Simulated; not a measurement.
# FeNaN2, a composed functional: a self-consistent calculation at fixed positions

Program: an electronic-structure code (development build), plane waves with its own PAW datasets. The cell is a known structure type with other elements put in, at an estimated volume. It was generated, and needn't be a real material.

## Input

Lengths are in Å, energies in eV and positions fractional. Keys for the starting density, mixing and convergence are left out.

```yaml
crystal:
  lattice:
    - [1.48881649, 2.57870492, 0.0]
    - [-1.48881649, 2.57870492, 0.0]
    - [0.0, -1.71913331, 5.42337806]
  atoms:
    - { symbol: Fe, position: [0.5, 0.5, 0.5], spin: 4.0 }
    - { symbol: Na, position: [0.0, 0.0, 0.0] }
    - { symbol: "N", position: [0.235, 0.235, 0.705] }
    - { symbol: "N", position: [0.765, 0.765, 0.295] }
kpoints:
  mp_grid: { grid: [7, 7, 4], shift: [0, 0, 0] }
magnetization:
  spin_polarized: true
scf:
  occupations: { method: gaussian, width: 0.2222 }
hamiltonian:
  pseudopotentials: { kind: paw }
  xc:
    exchange: pbe
    correlation: pbe
    exx: { coeff: 0.49, omega: 0.181 }
basis:
  ecutwfc: 420
```

## Result

- Free energy: -6730.5695 eV per cell, -1682.6424 eV per atom (its zero depends on the PAW datasets)
- Energy extrapolated to zero smearing: -6730.5643 eV per cell
- Valence electrons: 35
- k-points at the start of the run: 60
- Spin: collinear
- Total spin moment of the cell: about 3.0 μB

Electrons near each atom are the smooth valence density's integral over a sphere (radii in Å: Fe 1.40, Na 1.40, N 1.02). The spheres may overlap, only waves up to 11 Å⁻¹ are summed, and the values aren't ionic charges. The spin moments are the program's own, from other spheres that don't overlap.

| Atom | Electrons | Spin moment, μB |
|---|---|---|
| Fe 1 | 15.97 | 3.84 |
| Na 2 | 8.66 | 0.00 |
| N 3 | 4.80 | -0.49 |
| N 4 | 4.80 | -0.49 |

Long-wave Fourier components of the smooth valence density, as its integral over the cell times exp(-iG·r), in electrons:

| h k l | d, Å | Re | Im |
|---|---|---|---|
| 0 0 1 | 5.423 | -8.48 | 0.00 |
| 0 0 2 | 2.712 | 11.6 | 0.00 |
| 0 1 0 | 2.547 | -3.27 | 0.00 |
| 1 0 0 | 2.547 | -3.27 | 0.00 |
| 1 1 -1 | 2.547 | -3.27 | 0.00 |
| 0 1 -1 | 2.458 | 10.4 | 0.00 |
| 1 0 -1 | 2.458 | 10.4 | 0.00 |
| 1 1 0 | 2.458 | 10.4 | 0.00 |
| 0 1 1 | 2.178 | 19.0 | 0.00 |
| 1 0 1 | 2.178 | 19.0 | 0.00 |
| 1 1 -2 | 2.178 | 19.0 | 0.00 |
| 0 1 -2 | 2.021 | -1.11 | 0.00 |
| 1 0 -2 | 2.021 | -1.11 | 0.00 |
| 1 1 1 | 2.021 | -1.11 | 0.00 |

A later search on this cell and these settings reached a state 33 meV per atom lower, so the state above isn't the ground state.
